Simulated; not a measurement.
# LuAs3, a composed functional: a self-consistent calculation at fixed positions

Program: an electronic-structure code (development build), plane waves with its own PAW datasets. The cell is a known structure type with other elements put in, at an estimated volume, with no exact symmetry. It was generated, and needn't be a real material.

## Input

Lengths are in Å, energies in eV and positions fractional. Keys for the starting density, mixing and convergence are left out.

```yaml
crystal:
  lattice:
    - [4.31935318, 0.00963811, -0.01357562]
    - [0.00963811, 4.29495878, -0.00585287]
    - [-0.01357562, -0.00585287, 4.31015015]
  atoms:
    - { symbol: Lu, position: [0.008441, 0.980366, 0.97241] }
    - { symbol: As, position: [0.00429, 0.491711, 0.497137] }
    - { symbol: As, position: [0.516651, 0.036732, 0.522508] }
    - { symbol: As, position: [0.502517, 0.50743, 0.98033] }
kpoints:
  mp_grid: { grid: [4, 4, 4], shift: [0.5, 0.5, 0.5] }
magnetization:
  spin_polarized: false
scf:
  occupations: { method: fermi_dirac }
  lower_state_search: "off"
hamiltonian:
  pseudopotentials: { kind: paw }
  xc: { exchange: pbe, correlation: pbe }
basis:
  ecutwfc: 420
```

## Result

- Free energy: -29302.3116 eV per cell, -7325.5779 eV per atom (its zero depends on the PAW datasets)
- Energy extrapolated to zero smearing: -29302.3046 eV per cell
- Valence electrons: 70
- k-points at the start of the run: 32
- Spin: not polarised

Electrons near each atom are the smooth valence density's integral over a sphere (radii in Å: Lu 1.40, As 1.40). The spheres may overlap, only waves up to 11 Å⁻¹ are summed, and the values aren't ionic charges.

| Atom | Electrons |
|---|---|
| Lu 1 | 22.88 |
| As 2 | 13.96 |
| As 3 | 13.97 |
| As 4 | 13.96 |

Long-wave Fourier components of the smooth valence density, as its integral over the cell times exp(-iG·r), in electrons:

| h k l | d, Å | Re | Im |
|---|---|---|---|
| 1 0 0 | 4.319 | 8.25 | 0.05 |
| 0 0 1 | 4.310 | 7.93 | 6.50 |
| 0 1 0 | 4.295 | 7.76 | -0.30 |
| 1 0 -1 | 3.061 | 6.77 | -1.69 |
| 1 1 0 | 3.052 | 7.60 | 3.68 |
| 0 1 -1 | 3.046 | 7.25 | 2.07 |
| 1 0 1 | 3.041 | 6.72 | -1.34 |
| 1 -1 0 | 3.039 | 6.92 | -3.20 |
| 0 1 1 | 3.038 | 7.01 | 8.70 |
| 1 1 -1 | 2.498 | 41.1 | -4.80 |
| 1 -1 -1 | 2.486 | 40.0 | -4.56 |
| 1 1 1 | 2.483 | 39.8 | 0.58 |
| 1 -1 1 | 2.481 | 41.1 | 0.62 |
| 2 0 0 | 2.160 | 36.3 | -3.68 |

This state isn't known to be the ground state.
